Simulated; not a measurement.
# FeBr2Cu, PBEsol +U: a self-consistent calculation at fixed positions

Program: an electronic-structure code (development build), plane waves with its own PAW datasets. The cell is a known structure type with other elements put in, then strained and with its atoms displaced. It was generated, and needn't be a real material.

## Input

Lengths are in Å, energies in eV and positions fractional. Keys for the starting density, mixing and convergence are left out.

```yaml
crystal:
  lattice:
    - [2.060159, 3.473244, 0.024694]
    - [-2.145026, 3.522243, 0.01419]
    - [-2.096931, 1.232742, 7.683854]
  atoms:
    - { symbol: Fe, position: [0.476475, 0.023694, 0.503722], spin: 4, spin_axis: [-0.26018, 0.15295, 0.95337] }
    - { symbol: Br, position: [0.140075, 0.755587, 0.335031] }
    - { symbol: Br, position: [0.89862, 0.213306, 0.680859] }
    - { symbol: Cu, position: [0.986738, 0.983292, 0.002421], spin: -1, spin_axis: [-0.26018, 0.15295, 0.95337] }
kpoints:
  mp_grid: { grid: [5, 5, 3], shift: [0.0, 0.0, 0.5] }
magnetization:
  noncollinear: true
  spin_orbit: false
scf:
  occupations: { method: fermi_dirac }
hamiltonian:
  pseudopotentials: { kind: paw }
  xc: pbesol
  hubbard:
    projectors: all-electron-ortho-atomic
    sites: [{ species: Cu, l: d, u_eff: 4.11 }]
basis:
  ecutwfc: 420
```

## Result

- Free energy: -16508.9065 eV per cell, -4127.2266 eV per atom (its zero depends on the PAW datasets)
- Energy extrapolated to zero smearing: -16508.8295 eV per cell
- Valence electrons: 49
- k-points at the start of the run: 75
- Spin: spinor wavefunctions
- Total spin moment of the cell: about (-0.8, 0.5, 3.1) μB

Electrons near each atom are the smooth valence density's integral over a sphere (radii in Å: Fe 1.40, Br 1.40, Cu 1.40). The spheres may overlap, only waves up to 11 Å⁻¹ are summed, and the values aren't ionic charges. The spin moments are the program's own, under a smooth weight round each atom that overlaps its neighbours', so an atom can show some of a neighbour's spin and they needn't add up to the total.

| Atom | Electrons | Spin moment (x, y, z), μB |
|---|---|---|
| Fe 1 | 15.04 | -0.75, 0.44, 2.76 |
| Br 2 | 6.08 | -0.01, 0.01, 0.05 |
| Br 3 | 6.09 | -0.01, 0.01, 0.05 |
| Cu 4 | 18.10 | 0.00, 0.00, -0.01 |

Eigenvalues of the Hubbard occupation matrices (spin and orbital together):

- Cu 4 3d: 0.97 0.97 1.00 1.00 1.00 1.00 1.00 1.00 1.00 1.00

Long-wave Fourier components of the smooth valence density, as its integral over the cell times exp(-iG·r), in electrons:

| h k l | d, Å | Re | Im |
|---|---|---|---|
| 0 0 1 | 7.682 | -2.58 | 0.36 |
| 0 0 2 | 3.841 | 24.1 | -0.61 |
| 0 1 1 | 3.598 | 9.43 | 3.84 |
| 1 0 0 | 3.530 | 8.55 | -1.19 |
| 0 1 0 | 3.471 | 28.4 | -0.11 |
| 1 1 0 | 3.452 | 8.45 | 2.76 |
| 1 0 -1 | 3.397 | 29.0 | 3.44 |
| 1 1 1 | 3.357 | 28.4 | 2.23 |
| 0 1 2 | 3.080 | 20.8 | -1.16 |
| 1 0 1 | 3.046 | 20.6 | 3.39 |
| 1 1 -1 | 2.975 | 20.5 | 3.05 |
| 0 1 -1 | 2.856 | -1.54 | 2.41 |
| 1 0 -2 | 2.807 | -1.50 | -0.44 |
| 1 1 2 | 2.801 | -1.62 | 3.32 |

This state isn't known to be the ground state.
